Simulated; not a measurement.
# FeO, PBE with spin-orbit coupling: a self-consistent calculation at fixed positions

Program: an electronic-structure code (development build), plane waves with its own PAW datasets. The cell is a crystal's, with a point defect. It was generated, and needn't be a real material.

## Input

Lengths are in Å, energies in eV and positions fractional. Keys for the starting density, mixing and convergence are left out.

```yaml
crystal:
  lattice:
    - [0.025609, 2.073373, 2.02958]
    - [2.01564, 0.049874, 2.005315]
    - [1.992853, 2.02632, 0.072661]
  atoms:
    - { symbol: Fe, position: [0.050317, 0.905468, 0.942001], spin: 4, spin_axis: [0.70097, 0.71274, 0.02556] }
    - { symbol: O, position: [0.511084, 0.515941, 0.505219] }
kpoints:
  mp_grid: { grid: [8, 8, 8], shift: [0.5, 0.0, 0.0] }
magnetization:
  noncollinear: true
  spin_orbit: true
scf:
  occupations: { method: cold, width: 0.0331 }
hamiltonian:
  pseudopotentials: { kind: paw_fr }
  xc: pbe
basis:
  ecutwfc: 420
```

## Result

- Free energy: -5045.7172 eV per cell, -2522.8586 eV per atom (its zero depends on the PAW datasets)
- Energy extrapolated to zero smearing: -5045.7171 eV per cell
- Valence electrons: 22
- k-points at the start of the run: 512
- Spin: spinor wavefunctions
- Total spin moment of the cell: about (0.3, -2.3, 0.1) μB

Electrons near each atom are the smooth valence density's integral over a sphere (radii in Å: Fe 1.40, O 0.95). The spheres may overlap, only waves up to 11 Å⁻¹ are summed, and the values aren't ionic charges. The spin moments are the program's own, under a smooth weight round each atom that overlaps its neighbours', so an atom can show some of a neighbour's spin and they needn't add up to the total.

| Atom | Electrons | Spin moment (x, y, z), μB |
|---|---|---|
| Fe 1 | 17.17 | 0.25, -2.09, 0.07 |
| O 2 | 5.95 | 0.09, -0.71, 0.02 |

Long-wave Fourier components of the smooth valence density, as its integral over the cell times exp(-iG·r), in electrons:

| h k l | d, Å | Re | Im |
|---|---|---|---|
| 1 1 1 | 2.365 | 4.22 | 6.64 |
| 1 0 0 | 2.324 | 5.59 | -2.77 |
| 0 1 0 | 2.288 | 4.35 | 5.72 |
| 0 0 1 | 2.253 | 5.30 | 3.49 |
| 1 0 1 | 2.023 | 11.6 | 0.10 |
| 0 1 1 | 1.991 | 7.82 | 6.54 |
| 1 1 0 | 1.979 | 11.0 | 1.80 |
| 2 1 1 | 1.450 | 7.02 | 1.36 |
| 1 2 1 | 1.421 | 3.34 | 4.71 |
| 1 1 2 | 1.419 | 4.50 | 4.26 |
| 1 -1 0 | 1.419 | 4.99 | -4.28 |
| 1 0 -1 | 1.387 | 5.65 | -3.39 |
| 0 1 -1 | 1.382 | 6.59 | 1.08 |
| 2 1 2 | 1.235 | 2.21 | 3.03 |

This state isn't known to be the ground state.
